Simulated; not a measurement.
# Tm4H7, PBE: a self-consistent calculation at fixed positions

Program: an electronic-structure code (development build), plane waves with its own PAW datasets. The cell is a crystal's, with a point defect. It was generated, and needn't be a real material.

## Input

Lengths are in Å, energies in eV and positions fractional. Keys for the starting density, mixing and convergence are left out.

```yaml
crystal:
  lattice:
    - [-2.586613, 2.580794, 5.179237]
    - [2.607119, -2.597806, 5.197995]
    - [2.593439, 2.585873, 0.000873]
  atoms:
    - { symbol: Tm, position: [0.024561, 0.971457, 0.995649] }
    - { symbol: Tm, position: [0.012562, 0.481187, 0.553088] }
    - { symbol: Tm, position: [0.476354, 0.03712, 0.505439] }
    - { symbol: Tm, position: [0.488265, 0.469287, 0.975615] }
    - { symbol: H, position: [0.147465, 0.132508, 0.479255] }
    - { symbol: H, position: [0.099386, 0.655612, 0.960675] }
    - { symbol: H, position: [0.633894, 0.113511, 0.97495] }
    - { symbol: H, position: [0.649246, 0.607929, 0.451281] }
    - { symbol: H, position: [0.40384, 0.344917, 0.516279] }
    - { symbol: H, position: [0.392536, 0.863053, 0.970509] }
    - { symbol: H, position: [0.880294, 0.864743, 0.447443] }
kpoints:
  mp_grid: { grid: [3, 3, 5], shift: [0.0, 0.5, 0.0] }
magnetization:
  spin_polarized: false
scf:
  occupations: { method: fermi_dirac }
  lower_state_search: "off"
hamiltonian:
  pseudopotentials: { kind: paw }
  xc: pbe
total_charge: -1
basis:
  ecutwfc: 420
```

## Result

- Free energy: -51750.4576 eV per cell, -4704.5871 eV per atom (its zero depends on the PAW datasets)
- Energy extrapolated to zero smearing: -51749.7675 eV per cell
- Valence electrons: 100
- k-points at the start of the run: 23
- Spin: not polarised

Electrons near each atom are the smooth valence density's integral over a sphere (radii in Å: Tm 1.40, H 0.66). The spheres may overlap, only waves up to 11 Å⁻¹ are summed, and the values aren't ionic charges.

| Atom | Electrons |
|---|---|
| Tm 1 | 21.02 |
| Tm 2 | 21.01 |
| Tm 3 | 21.12 |
| Tm 4 | 21.02 |
| H 5 | 0.73 |
| H 6 | 0.74 |
| H 7 | 0.70 |
| H 8 | 0.65 |
| H 9 | 0.77 |
| H 10 | 0.69 |
| H 11 | 0.69 |

Long-wave Fourier components of the smooth valence density, as its integral over the cell times exp(-iG·r), in electrons:

| h k l | d, Å | Re | Im |
|---|---|---|---|
| 0 1 0 | 6.004 | 0.47 | -6.77 |
| 1 0 0 | 5.975 | -0.73 | -9.69 |
| 1 1 0 | 5.189 | -0.90 | 7.56 |
| 1 -1 0 | 3.667 | 1.37 | -11.7 |
| 0 0 1 | 3.662 | -0.06 | 9.42 |
| 1 2 0 | 3.135 | 2.26 | 3.65 |
| 0 1 1 | 3.130 | 1.66 | -0.50 |
| 1 0 -1 | 3.125 | -0.90 | -3.00 |
| 0 1 -1 | 3.123 | -0.92 | 12.9 |
| 2 1 0 | 3.122 | 0.03 | -5.03 |
| 1 0 1 | 3.119 | 1.59 | 1.96 |
| 0 2 0 | 3.002 | 58.2 | 7.35 |
| 1 1 1 | 2.993 | 60.7 | 1.58 |
| 1 1 -1 | 2.991 | 62.4 | 7.38 |

This state isn't known to be the ground state.
